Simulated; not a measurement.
# Nd2Fe2O6, r2SCAN: a self-consistent calculation at fixed positions

Program: an electronic-structure code (development build), plane waves with its own PAW datasets. The cell is a known structure type with other elements put in, at an estimated volume. It was generated, and needn't be a real material.

## Input

Lengths are in Å, energies in eV and positions fractional. Keys for the starting density, mixing and convergence are left out.

```yaml
crystal:
  lattice:
    - [2.64713636, 1.52832378, 4.30864163]
    - [-2.64713636, 1.52832378, 4.30864163]
    - [0.0, -3.05664755, 4.30864163]
  atoms:
    - { symbol: Nd, position: [0.25, 0.25, 0.25] }
    - { symbol: Nd, position: [0.75, 0.75, 0.75] }
    - { symbol: Fe, position: [0.0, 0.0, 0.0] }
    - { symbol: Fe, position: [0.5, 0.5, 0.5] }
    - { symbol: O, position: [0.7781, 0.7219, 0.25] }
    - { symbol: O, position: [0.25, 0.7781, 0.7219] }
    - { symbol: O, position: [0.7219, 0.25, 0.7781] }
    - { symbol: O, position: [0.2219, 0.2781, 0.75] }
    - { symbol: O, position: [0.75, 0.2219, 0.2781] }
    - { symbol: O, position: [0.2781, 0.75, 0.2219] }
kpoints:
  mp_grid: { grid: [4, 4, 4], shift: [0.0, 0.0, 0.0] }
magnetization:
  spin_polarized: false
scf:
  occupations: { method: fermi_dirac }
  lower_state_search: standard
hamiltonian:
  pseudopotentials: { kind: paw }
  xc: r2scan
basis:
  ecutwfc: 500
```

## Result

- Free energy: -27076.8702 eV per cell, -2707.6870 eV per atom (its zero depends on the PAW datasets)
- Energy extrapolated to zero smearing: -27076.3999 eV per cell
- Valence electrons: 96
- k-points at the start of the run: 36 (the crystal's symmetry wasn't imposed)
- Spin: not polarised

Electrons near each atom are the smooth valence density's integral over a sphere (radii in Å: Nd 1.40, Fe 1.40, O 0.95). The spheres may overlap, only waves up to 11 Å⁻¹ are summed, and the values aren't ionic charges.

| Atom | Electrons |
|---|---|
| Nd 1 | 11.44 |
| Nd 2 | 11.44 |
| Fe 3 | 17.42 |
| Fe 4 | 17.42 |
| O 5 | 5.80 |
| O 6 | 5.80 |
| O 7 | 5.80 |
| O 8 | 5.80 |
| O 9 | 5.80 |
| O 10 | 5.80 |

Long-wave Fourier components of the smooth valence density, as the integral over the cell of the density times exp(-iG·r), in electrons:

| h k l | d, Å | Re | Im |
|---|---|---|---|
| 1 0 1 | 3.740 | 18.5 | 0.00 |
| 0 1 1 | 3.740 | 18.5 | 0.00 |
| 1 1 0 | 3.740 | 18.5 | 0.00 |
| 1 -1 0 | 2.647 | 23.4 | 0.00 |
| 0 1 -1 | 2.647 | 23.4 | 0.00 |
| 1 0 -1 | 2.647 | 23.4 | 0.00 |
| 2 1 1 | 2.641 | 23.9 | 0.00 |
| 1 2 1 | 2.641 | 23.9 | 0.00 |
| 1 1 2 | 2.641 | 23.9 | 0.00 |
| 2 0 1 | 2.256 | 4.99 | 0.00 |
| 0 2 1 | 2.256 | -4.99 | 0.00 |
| 2 1 0 | 2.256 | -4.99 | 0.00 |
| 1 2 0 | 2.256 | 5.00 | 0.00 |
| 0 1 2 | 2.256 | 4.99 | 0.00 |

This state isn't known to be the ground state. Spin polarisation was switched off, and a magnetic state may lie much lower.
